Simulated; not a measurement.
# Pd4As4Se4, PBE: a self-consistent calculation at fixed positions

Program: an electronic-structure code (development build), plane waves with its own PAW datasets. The cell is strained, with displaced atoms. It was generated, and needn't be a real material.

## Input

Lengths are in Å, energies in eV and positions fractional. Keys for the starting density, mixing and convergence are left out.

```yaml
crystal:
  lattice:
    - [6.243741, 0.111283, -0.059299]
    - [0.111283, 6.190631, 0.098225]
    - [-0.059299, 0.098225, 6.07124]
  atoms:
    - { symbol: Pd, position: [0.017279, 0.992085, 0.984959] }
    - { symbol: Pd, position: [0.508717, 0.011994, 0.493313] }
    - { symbol: Pd, position: [0.509953, 0.485359, 0.00413] }
    - { symbol: Pd, position: [0.999532, 0.464003, 0.493154] }
    - { symbol: As, position: [0.604891, 0.637638, 0.612495] }
    - { symbol: As, position: [0.879528, 0.39693, 0.121512] }
    - { symbol: As, position: [0.131363, 0.877281, 0.370988] }
    - { symbol: As, position: [0.395689, 0.096533, 0.879088] }
    - { symbol: Se, position: [0.371656, 0.378182, 0.404214] }
    - { symbol: Se, position: [0.113954, 0.602934, 0.868522] }
    - { symbol: Se, position: [0.881003, 0.128796, 0.629283] }
    - { symbol: Se, position: [0.627548, 0.902473, 0.090677] }
kpoints:
  mp_grid: { grid: [3, 3, 3], shift: [0.0, 0.5, 0.5] }
magnetization:
  spin_polarized: false
scf:
  occupations: { method: fermi_dirac }
  lower_state_search: "off"
hamiltonian:
  pseudopotentials: { kind: paw }
  xc: pbe
basis:
  ecutwfc: 420
```

## Result

- Free energy: -69195.1320 eV per cell, -5766.2610 eV per atom (its zero depends on the PAW datasets)
- Energy extrapolated to zero smearing: -69195.0540 eV per cell
- Valence electrons: 196
- k-points at the start of the run: 14
- Spin: not polarised

Electrons near each atom are the smooth valence density's integral over a sphere (radii in Å: Pd 1.40, As 1.40, Se 1.40). The spheres may overlap, only waves up to 11 Å⁻¹ are summed, and the values aren't ionic charges.

| Atom | Electrons |
|---|---|
| Pd 1 | 17.44 |
| Pd 2 | 17.48 |
| Pd 3 | 17.30 |
| Pd 4 | 17.52 |
| As 5 | 13.91 |
| As 6 | 14.04 |
| As 7 | 13.82 |
| As 8 | 14.18 |
| Se 9 | 15.11 |
| Se 10 | 15.03 |
| Se 11 | 15.14 |
| Se 12 | 15.15 |

Long-wave Fourier components of the smooth valence density, as its integral over the cell times exp(-iG·r), in electrons:

| h k l | d, Å | Re | Im |
|---|---|---|---|
| 1 0 0 | 6.240 | -1.00 | -0.13 |
| 0 1 0 | 6.185 | 1.48 | -5.14 |
| 0 0 1 | 6.068 | 0.08 | 3.79 |
| 1 1 0 | 4.475 | -3.48 | 0.33 |
| 0 1 1 | 4.404 | 2.92 | 8.53 |
| 1 0 -1 | 4.395 | 1.39 | 2.36 |
| 1 -1 0 | 4.315 | -5.92 | 3.25 |
| 1 0 1 | 4.307 | 0.12 | 4.42 |
| 0 1 -1 | 4.263 | 3.77 | 3.86 |
| 1 1 1 | 3.617 | 14.4 | 3.12 |
| 1 1 -1 | 3.586 | 15.3 | 0.72 |
| 1 -1 -1 | 3.579 | 19.0 | -7.51 |
| 1 -1 1 | 3.457 | 8.00 | -7.22 |
| 2 0 0 | 3.120 | 54.0 | -5.29 |

This state isn't known to be the ground state.
